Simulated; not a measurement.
# Ba2Zn2F8Se, a composed functional: a self-consistent calculation at fixed positions

Program: an electronic-structure code (development build), plane waves with its own PAW datasets. The cell is a crystal's, with a point defect. It was generated, and needn't be a real material.

## Input

Lengths are in Å, energies in eV and positions fractional. Keys for the starting density, mixing and convergence are left out.

```yaml
crystal:
  lattice:
    - [4.543459, -0.044087, -0.128415]
    - [2.348105, -7.854871, -0.062936]
    - [0.178854, 0.001023, -5.961915]
  atoms:
    - { symbol: Ba, position: [0.847835, 0.293121, 0.536414] }
    - { symbol: Ba, position: [0.134958, 0.709426, 0.051002] }
    - { symbol: Zn, position: [0.399029, 0.173934, 0.989828] }
    - { symbol: Zn, position: [0.591686, 0.831919, 0.501115] }
    - { symbol: F, position: [0.288248, 0.410406, 0.810001] }
    - { symbol: F, position: [0.686816, 0.61242, 0.309122] }
    - { symbol: F, position: [0.331102, 0.338208, 0.284562] }
    - { symbol: F, position: [0.656303, 0.676347, 0.76912] }
    - { symbol: F, position: [0.485837, 0.0501, 0.67482] }
    - { symbol: F, position: [0.524939, 0.966741, 0.178838] }
    - { symbol: F, position: [0.906276, 0.151277, 0.971914] }
    - { symbol: F, position: [0.079949, 0.83819, 0.483332] }
    - { symbol: Se, position: [0.077732, 0.624023, 0.513618] }
kpoints:
  mp_grid: { grid: [4, 3, 3], shift: [0.0, 0.5, 0.0] }
magnetization:
  spin_polarized: false
scf:
  occupations: { method: fermi_dirac }
  lower_state_search: "off"
hamiltonian:
  pseudopotentials: { kind: paw }
  xc: { exchange: r2scan, correlation: pbe }
basis:
  ecutwfc: 500
```

## Result

- Free energy: -30542.4679 eV per cell, -2349.4206 eV per atom (its zero depends on the PAW datasets)
- Energy extrapolated to zero smearing: -30542.4576 eV per cell
- Valence electrons: 116
- k-points at the start of the run: 19
- Spin: not polarised

Electrons near each atom are the smooth valence density's integral over a sphere (radii in Å: Ba 1.40, Zn 1.40, F 0.96, Se 1.40). The spheres may overlap, only waves up to 11 Å⁻¹ are summed, and the values aren't ionic charges.

| Atom | Electrons |
|---|---|
| Ba 1 | 7.30 |
| Ba 2 | 7.36 |
| Zn 3 | 11.06 |
| Zn 4 | 11.43 |
| F 5 | 6.73 |
| F 6 | 6.78 |
| F 7 | 6.73 |
| F 8 | 6.76 |
| F 9 | 6.75 |
| F 10 | 6.74 |
| F 11 | 6.70 |
| F 12 | 6.83 |
| Se 13 | 15.71 |

Long-wave Fourier components of the smooth valence density, as its integral over the cell times exp(-iG·r), in electrons:

| h k l | d, Å | Re | Im |
|---|---|---|---|
| 0 1 0 | 7.832 | -1.42 | 11.1 |
| 0 0 1 | 5.955 | -15.1 | 1.81 |
| 0 1 -1 | 4.743 | 6.52 | -25.4 |
| 0 1 1 | 4.737 | 13.2 | -26.0 |
| 1 1 0 | 4.381 | -25.9 | 14.7 |
| 1 0 0 | 4.335 | -10.0 | -5.90 |
| 0 2 0 | 3.916 | -15.8 | -13.8 |
| 1 1 1 | 3.627 | 3.66 | -0.13 |
| 1 0 1 | 3.602 | -9.56 | -6.43 |
| 1 2 0 | 3.458 | -1.64 | -10.6 |
| 1 1 -1 | 3.438 | 4.19 | 0.60 |
| 1 0 -1 | 3.415 | -8.98 | -7.50 |
| 1 -1 0 | 3.392 | -6.02 | -1.31 |
| 0 2 -1 | 3.273 | -5.55 | -12.2 |

This state isn't known to be the ground state.
